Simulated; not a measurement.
# B4Er2C4, PBE: a self-consistent calculation at fixed positions

Program: an electronic-structure code (development build), plane waves with its own PAW datasets. The cell is strained, with displaced atoms. It was generated, and needn't be a real material.

## Input

Lengths are in Å, energies in eV and positions fractional. Keys for the starting density, mixing and convergence are left out.

```yaml
crystal:
  lattice:
    - [5.131876, -0.031666, 0.026917]
    - [-0.031666, 5.185807, -0.096318]
    - [0.017698, -0.063331, 3.487255]
  atoms:
    - { symbol: B, position: [0.365335, 0.856688, 0.505867] }
    - { symbol: B, position: [0.133967, 0.367936, 0.507922] }
    - { symbol: B, position: [0.63991, 0.136964, 0.504972] }
    - { symbol: B, position: [0.862896, 0.645371, 0.501708] }
    - { symbol: Er, position: [0.005998, 0.002606, 0.975087] }
    - { symbol: Er, position: [0.482604, 0.501961, 0.991241] }
    - { symbol: C, position: [0.172507, 0.652479, 0.495688] }
    - { symbol: C, position: [0.332064, 0.166816, 0.483819] }
    - { symbol: C, position: [0.832126, 0.33891, 0.495148] }
    - { symbol: C, position: [0.664396, 0.821843, 0.504995] }
kpoints:
  mp_grid: { grid: [4, 4, 5], shift: [0.5, 0.5, 0.5] }
magnetization:
  spin_polarized: false
scf:
  occupations: { method: fermi_dirac }
  lower_state_search: "off"
hamiltonian:
  pseudopotentials: { kind: paw }
  xc: pbe
basis:
  ecutwfc: 420
```

## Result

- Free energy: -25802.4322 eV per cell, -2580.2432 eV per atom (its zero depends on the PAW datasets)
- Energy extrapolated to zero smearing: -25801.9318 eV per cell
- Valence electrons: 72
- k-points at the start of the run: 40
- Spin: not polarised

Electrons near each atom are the smooth valence density's integral over a sphere (radii in Å: B 1.15, Er 1.40, C 1.06). The spheres may overlap, only waves up to 11 Å⁻¹ are summed, and the values aren't ionic charges.

| Atom | Electrons |
|---|---|
| B 1 | 4.12 |
| B 2 | 4.29 |
| B 3 | 4.01 |
| B 4 | 4.21 |
| Er 5 | 20.24 |
| Er 6 | 20.28 |
| C 7 | 4.59 |
| C 8 | 4.43 |
| C 9 | 4.49 |
| C 10 | 4.55 |

Long-wave Fourier components of the smooth valence density, as its integral over the cell times exp(-iG·r), in electrons:

| h k l | d, Å | Re | Im |
|---|---|---|---|
| 0 1 0 | 5.183 | -0.63 | 0.11 |
| 1 0 0 | 5.131 | -0.01 | -2.76 |
| 1 -1 0 | 3.669 | 26.9 | 1.98 |
| 1 1 0 | 3.625 | 26.5 | 0.57 |
| 0 0 1 | 3.485 | 13.7 | 3.25 |
| 0 1 -1 | 2.943 | 0.54 | -1.65 |
| 1 0 1 | 2.897 | -0.09 | -0.62 |
| 1 0 -1 | 2.870 | 0.02 | -3.52 |
| 0 1 1 | 2.844 | 0.07 | 1.22 |
| 0 2 0 | 2.591 | 21.2 | -0.99 |
| 1 -1 1 | 2.570 | 29.2 | 3.79 |
| 2 0 0 | 2.566 | 20.6 | 1.85 |
| 1 1 -1 | 2.536 | 29.3 | -2.11 |
| 1 1 1 | 2.489 | 28.9 | 3.35 |

This state isn't known to be the ground state.
